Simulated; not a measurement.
# Y4As4, r2SCAN: a self-consistent calculation at fixed positions

Program: an electronic-structure code (development build), plane waves with its own PAW datasets. The cell is strained, with displaced atoms. It was generated, and needn't be a real material.

## Input

Lengths are in Å, energies in eV and positions fractional. Keys for the starting density, mixing and convergence are left out.

```yaml
crystal:
  lattice:
    - [-2.995931, 2.659981, 5.795846]
    - [2.700861, -3.006926, 5.821784]
    - [2.89212, 2.877177, -0.160504]
  atoms:
    - { symbol: "Y", position: [0.223541, 0.263521, 0.984199] }
    - { symbol: "Y", position: [0.283616, 0.709834, 0.491082] }
    - { symbol: "Y", position: [0.761183, 0.273509, 0.46793] }
    - { symbol: "Y", position: [0.74256, 0.748212, 0.992031] }
    - { symbol: As, position: [0.004343, 0.999603, 0.036775] }
    - { symbol: As, position: [0.029065, 0.486269, 0.508348] }
    - { symbol: As, position: [0.504962, 0.964866, 0.509991] }
    - { symbol: As, position: [0.49482, 0.497489, 0.949093] }
kpoints:
  mp_grid: { grid: [3, 3, 5], shift: [0.5, 0.5, 0.5] }
magnetization:
  spin_polarized: false
scf:
  occupations: { method: methfessel_paxton, width: 0.016 }
  lower_state_search: "off"
hamiltonian:
  pseudopotentials: { kind: paw }
  xc: r2scan
basis:
  ecutwfc: 500
```

## Result

- Free energy: -34909.8835 eV per cell, -4363.7354 eV per atom (its zero depends on the PAW datasets)
- Energy extrapolated to zero smearing: -34909.8834 eV per cell
- Valence electrons: 104
- k-points at the start of the run: 23
- Spin: not polarised

Electrons near each atom are the smooth valence density's integral over a sphere (radii in Å: Y 1.40, As 1.40). The spheres may overlap, only waves up to 11 Å⁻¹ are summed, and the values aren't ionic charges.

| Atom | Electrons |
|---|---|
| Y 1 | 8.93 |
| Y 2 | 8.99 |
| Y 3 | 8.86 |
| Y 4 | 8.88 |
| As 5 | 14.26 |
| As 6 | 14.49 |
| As 7 | 14.30 |
| As 8 | 14.49 |

Long-wave Fourier components of the smooth valence density, as the integral over the cell of the density times exp(-iG·r), in electrons:

| h k l | d, Å | Re | Im |
|---|---|---|---|
| 0 1 0 | 6.624 | -4.67 | 1.52 |
| 1 0 0 | 6.583 | -0.41 | -2.62 |
| 1 1 0 | 5.795 | 0.13 | -3.66 |
| 0 0 1 | 4.070 | -0.78 | 1.69 |
| 1 -1 0 | 4.018 | 1.33 | 10.6 |
| 1 0 -1 | 3.540 | 0.68 | 7.38 |
| 0 1 -1 | 3.532 | 3.01 | 4.21 |
| 1 2 0 | 3.491 | -2.60 | -5.36 |
| 2 1 0 | 3.473 | 0.08 | 3.02 |
| 1 1 -1 | 3.461 | 19.8 | 4.22 |
| 0 1 1 | 3.407 | 1.66 | -7.29 |
| 1 0 1 | 3.388 | 3.22 | -4.92 |
| 0 2 0 | 3.312 | 19.9 | 6.65 |
| 2 0 0 | 3.292 | 20.2 | -3.68 |

This state isn't known to be the ground state.
